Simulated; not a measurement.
# S2TlCo2, a composed functional +U: a self-consistent calculation at fixed positions

Program: an electronic-structure code (development build), plane waves with its own PAW datasets. The cell is strained, with displaced atoms. It was generated, and needn't be a real material.

## Input

Lengths are in Å, energies in eV and positions fractional. Keys for the starting density, mixing and convergence are left out.

```yaml
crystal:
  lattice:
    - [-0.010623, 3.697362, -0.03658]
    - [3.729455, -0.010623, 0.088941]
    - [1.705403, 1.906712, -6.910807]
  atoms:
    - { symbol: S, position: [0.376346, 0.359646, 0.304712] }
    - { symbol: S, position: [0.676506, 0.655385, 0.689408] }
    - { symbol: Tl, position: [0.019215, 0.029509, 0.99052] }
    - { symbol: Co, position: [0.719771, 0.266868, 0.50889] }
    - { symbol: Co, position: [0.264018, 0.728399, 0.499694] }
kpoints:
  mp_grid: { grid: [5, 5, 3], shift: [0.0, 0.0, 0.5] }
magnetization:
  spin_polarized: false
scf:
  occupations: { method: fermi_dirac }
  lower_state_search: "off"
hamiltonian:
  pseudopotentials: { kind: paw }
  xc: { exchange: r2scan, correlation: pbe }
  hubbard:
    projectors: all-electron-ortho-atomic
    sites: [{ species: Co, l: d, u: 3.53, j: 0.57 }]
basis:
  ecutwfc: 500
```

## Result

- Free energy: -23526.5995 eV per cell, -4705.3199 eV per atom (its zero depends on the PAW datasets)
- Energy extrapolated to zero smearing: -23526.5080 eV per cell
- Valence electrons: 59
- k-points at the start of the run: 38
- Spin: not polarised

Electrons near each atom are the smooth valence density's integral over a sphere (radii in Å: S 1.32, Tl 1.40, Co 1.39). The spheres may overlap, only waves up to 11 Å⁻¹ are summed, and the values aren't ionic charges.

| Atom | Electrons |
|---|---|
| S 1 | 5.52 |
| S 2 | 5.57 |
| Tl 3 | 11.13 |
| Co 4 | 17.08 |
| Co 5 | 17.05 |

Eigenvalues of the Hubbard occupation matrices (for one spin):

- Co 4 3d: 0.66 0.74 0.80 0.86 0.93
- Co 5 3d: 0.59 0.68 0.85 0.91 0.94

Long-wave Fourier components of the smooth valence density, as the integral over the cell of the density times exp(-iG·r), in electrons:

| h k l | d, Å | Re | Im |
|---|---|---|---|
| 0 0 1 | 6.930 | -24.3 | 1.46 |
| 0 1 0 | 3.641 | 0.63 | -1.39 |
| 1 0 1 | 3.589 | 7.47 | 0.11 |
| 0 1 1 | 3.558 | 8.54 | -0.93 |
| 1 0 0 | 3.555 | 0.37 | -0.52 |
| 0 0 2 | 3.465 | 29.9 | -0.71 |
| 0 1 -1 | 2.968 | 13.8 | -1.87 |
| 1 0 2 | 2.913 | 9.39 | -0.61 |
| 1 0 -1 | 2.860 | 15.1 | -1.70 |
| 0 1 2 | 2.838 | 6.63 | -0.32 |
| 1 -1 0 | 2.631 | -12.7 | -0.95 |
| 1 1 1 | 2.618 | -13.7 | -3.17 |
| 1 -1 1 | 2.498 | 26.5 | 1.04 |
| 1 1 0 | 2.464 | 26.8 | 0.09 |

A later search on this cell and these settings reached a state 4.6 meV per atom lower, so the state above isn't the ground state. Spin polarisation was switched off, and a magnetic state may lie much lower.
